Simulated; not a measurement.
# Rb2Li2Cr2O8, r2SCAN: a self-consistent calculation at fixed positions

Program: an electronic-structure code (development build), plane waves with its own PAW datasets. The cell matches entry 2100904 of the Crystallography Open Database, at 1.019 times its volume per atom.

## Input

Lengths are in Å, energies in eV and positions fractional. Keys for the starting density, mixing and convergence are left out.

```yaml
crystal:
  lattice:
    - [5.471438, 0.0, 0.0]
    - [-2.735719, 4.738408, 0.0]
    - [0.0, 0.0, 9.216324]
  atoms:
    - { symbol: Rb, position: [0.0, 0.0, 0.0] }
    - { symbol: Rb, position: [0.0, 0.0, 0.5] }
    - { symbol: Li, position: [0.3333, 0.6667, 0.183] }
    - { symbol: Li, position: [0.6667, 0.3333, 0.683] }
    - { symbol: Cr, position: [0.3333, 0.6667, 0.7931] }
    - { symbol: Cr, position: [0.6667, 0.3333, 0.2931] }
    - { symbol: O, position: [0.3333, 0.6667, 0.9706] }
    - { symbol: O, position: [0.6667, 0.3333, 0.4706] }
    - { symbol: O, position: [0.3951, 0.3567, 0.2357] }
    - { symbol: O, position: [0.6433, 0.0384, 0.2357] }
    - { symbol: O, position: [0.9616, 0.6049, 0.2357] }
    - { symbol: O, position: [0.3567, 0.3951, 0.7357] }
    - { symbol: O, position: [0.0384, 0.6433, 0.7357] }
    - { symbol: O, position: [0.6049, 0.9616, 0.7357] }
kpoints:
  mp_grid: { grid: [4, 4, 2], shift: [0.0, 0.0, 0.5] }
magnetization:
  spin_polarized: false
scf:
  occupations: { method: fermi_dirac }
  lower_state_search: "off"
hamiltonian:
  pseudopotentials: { kind: paw }
  xc: r2scan
basis:
  ecutwfc: 500
```

## Result

- Free energy: -18289.6963 eV per cell, -1306.4069 eV per atom (its zero depends on the PAW datasets)
- Energy extrapolated to zero smearing: -18289.6963 eV per cell
- Valence electrons: 100
- k-points at the start of the run: 10
- Spin: not polarised

Electrons near each atom are the smooth valence density's integral over a sphere (radii in Å: Rb 1.40, Li 1.40, Cr 1.40, O 0.95). The spheres may overlap, only waves up to 11 Å⁻¹ are summed, and the values aren't ionic charges.

| Atom | Electrons |
|---|---|
| Rb 1 | 7.45 |
| Rb 2 | 7.45 |
| Li 3 | 3.55 |
| Li 4 | 3.55 |
| Cr 5 | 16.95 |
| Cr 6 | 16.95 |
| O 7 | 5.74 |
| O 8 | 5.74 |
| O 9 | 5.73 |
| O 10 | 5.73 |
| O 11 | 5.73 |
| O 12 | 5.73 |
| O 13 | 5.73 |
| O 14 | 5.73 |

Long-wave Fourier components of the smooth valence density, as its integral over the cell times exp(-iG·r), in electrons:

| h k l | d, Å | Re | Im |
|---|---|---|---|
| 0 1 0 | 4.738 | -11.3 | 0.00 |
| 1 0 0 | 4.738 | -11.3 | 0.00 |
| 1 -1 0 | 4.738 | -11.3 | 0.00 |
| 0 0 2 | 4.608 | -31.8 | 6.28 |
| 0 1 1 | 4.214 | -20.7 | 15.2 |
| 0 1 -1 | 4.214 | 20.7 | 15.2 |
| 1 0 1 | 4.214 | 20.7 | -15.2 |
| 1 0 -1 | 4.214 | -20.7 | -15.2 |
| 1 -1 1 | 4.214 | -20.7 | 15.2 |
| 1 -1 -1 | 4.214 | 20.7 | 15.2 |
| 0 1 2 | 3.304 | 18.6 | -4.48 |
| 0 1 -2 | 3.304 | 18.6 | 4.48 |
| 1 0 2 | 3.304 | 18.6 | -4.48 |
| 1 0 -2 | 3.304 | 18.6 | 4.48 |

This state isn't known to be the ground state.
